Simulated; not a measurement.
# Cl12I2Al2Ge2O8Co4, a composed functional +U: a self-consistent calculation at fixed positions

Program: an electronic-structure code (development build), plane waves with its own PAW datasets. The cell is a stack of two films. It was generated, and needn't be a real material.

## Input

Lengths are in Å, energies in eV and positions fractional. Keys for the starting density, mixing and convergence are left out.

```yaml
crystal:
  lattice:
    - [5.920015, 0.00445, 3.7e-05]
    - [-0.536163, 6.283847, 0.009401]
    - [0.0001, 0.023963, 15.996443]
  atoms:
    - { symbol: Cl, position: [0.031378, 0.118252, 0.170773] }
    - { symbol: Cl, position: [0.453856, 0.148942, 0.538615] }
    - { symbol: Cl, position: [0.505136, 0.620381, 0.703105] }
    - { symbol: Cl, position: [0.031514, 0.669332, 0.327569] }
    - { symbol: Cl, position: [0.587586, 0.817134, 0.234708] }
    - { symbol: Cl, position: [0.943113, 0.480862, 0.614163] }
    - { symbol: I, position: [0.257716, 0.329137, 0.069469] }
    - { symbol: I, position: [0.233217, 0.980057, 0.446327] }
    - { symbol: Cl, position: [0.940241, 0.621795, 0.088378] }
    - { symbol: Cl, position: [0.56383, 0.687874, 0.466221] }
    - { symbol: Cl, position: [0.954752, 0.963398, 0.662324] }
    - { symbol: Cl, position: [0.564622, 0.341898, 0.286406] }
    - { symbol: Al, position: [0.850738, 0.661295, 0.701299] }
    - { symbol: Al, position: [0.6598, 0.607282, 0.32115] }
    - { symbol: Cl, position: [0.505109, 0.128731, 0.048647] }
    - { symbol: Cl, position: [0.988075, 0.14402, 0.41095] }
    - { symbol: Ge, position: [0.758711, 0.878541, 0.794564] }
    - { symbol: Ge, position: [0.772326, 0.403225, 0.909619] }
    - { symbol: O, position: [0.75379, 0.62526, 0.959702] }
    - { symbol: O, position: [0.230295, 0.623258, 0.961019] }
    - { symbol: O, position: [0.529418, 0.394454, 0.841797] }
    - { symbol: O, position: [0.508921, 0.881683, 0.849708] }
    - { symbol: O, position: [0.773553, 0.127899, 0.962303] }
    - { symbol: O, position: [0.260976, 0.11957, 0.964271] }
    - { symbol: O, position: [0.015762, 0.371975, 0.840727] }
    - { symbol: O, position: [0.015426, 0.879893, 0.844384] }
    - { symbol: Co, position: [0.262962, 0.629534, 0.843838] }
    - { symbol: Co, position: [0.264455, 0.131539, 0.836707] }
    - { symbol: Co, position: [0.496402, 0.869067, 0.959363] }
    - { symbol: Co, position: [0.006506, 0.86226, 0.966488] }
kpoints:
  mp_grid: { grid: [3, 3, 2], shift: [0.0, 0.0, 0.0] }
magnetization:
  spin_polarized: false
scf:
  occupations: { method: fermi_dirac, width: 0.0295 }
  lower_state_search: "off"
hamiltonian:
  pseudopotentials: { kind: paw }
  xc: { exchange: { pbe: 0.49, rpbe: 0.51 }, correlation: lda }
  hubbard:
    projectors: all-electron-ortho-atomic
    sites: [{ species: Co, l: d, u_eff: 1.25 }]
basis:
  ecutwfc: 420
```

## Result

- Free energy: -63345.4601 eV per cell, -2111.5153 eV per atom (its zero depends on the PAW datasets)
- Energy extrapolated to zero smearing: -63345.4340 eV per cell
- Valence electrons: 268
- k-points at the start of the run: 10
- Spin: not polarised

Electrons near each atom are the smooth valence density's integral over a sphere (radii in Å: Cl 1.28, I 1.40, Al 1.40, Ge 1.40, O 0.95, Co 1.39). The spheres may overlap, only waves up to 11 Å⁻¹ are summed, and the values aren't ionic charges.

| Atom | Electrons |
|---|---|
| Cl 1 | 6.18 |
| Cl 2 | 6.33 |
| Cl 3 | 6.42 |
| Cl 4 | 6.31 |
| Cl 5 | 6.39 |
| Cl 6 | 6.42 |
| I 7 | 15.34 |
| I 8 | 15.65 |
| Cl 9 | 6.23 |
| Cl 10 | 6.25 |
| Cl 11 | 6.41 |
| Cl 12 | 6.48 |
| Al 13 | 3.67 |
| Al 14 | 3.48 |
| Cl 15 | 6.81 |
| Cl 16 | 6.66 |
| Ge 17 | 14.37 |
| Ge 18 | 14.71 |
| O 19 | 5.86 |
| O 20 | 5.60 |
| O 21 | 5.68 |
| O 22 | 5.88 |
| O 23 | 5.64 |
| O 24 | 5.67 |
| O 25 | 5.65 |
| O 26 | 5.81 |
| Co 27 | 16.64 |
| Co 28 | 16.28 |
| Co 29 | 17.11 |
| Co 30 | 16.63 |

Eigenvalues of the Hubbard occupation matrices (for one spin):

- Co 27 3d: 0.35 0.49 0.97 0.99 0.99
- Co 28 3d: 0.33 0.49 0.99 0.99 0.99
- Co 29 3d: 0.39 0.51 0.94 0.98 0.98
- Co 30 3d: 0.37 0.43 0.98 0.99 0.99

Long-wave Fourier components of the smooth valence density, as its integral over the cell times exp(-iG·r), in electrons:

| h k l | d, Å | Re | Im |
|---|---|---|---|
| 0 0 1 | 15.996 | 81.3 | 51.8 |
| 0 0 2 | 7.998 | 35.7 | 74.4 |
| 0 1 0 | 6.284 | 24.8 | 19.3 |
| 1 0 0 | 5.899 | 2.81 | -22.0 |
| 0 1 1 | 5.855 | -18.7 | 6.86 |
| 0 1 -1 | 5.843 | 14.7 | 1.03 |
| 1 0 1 | 5.535 | -0.61 | -6.68 |
| 1 0 -1 | 5.534 | 0.53 | -5.20 |
| 0 0 3 | 5.332 | -13.6 | 17.9 |
| 0 1 2 | 4.949 | -2.08 | 10.2 |
| 0 1 -2 | 4.934 | 37.3 | -18.6 |
| 1 0 2 | 4.748 | 10.9 | -21.8 |
| 1 0 -2 | 4.747 | -10.7 | -11.1 |
| 1 -1 0 | 4.494 | 18.0 | -14.9 |

This state isn't known to be the ground state.
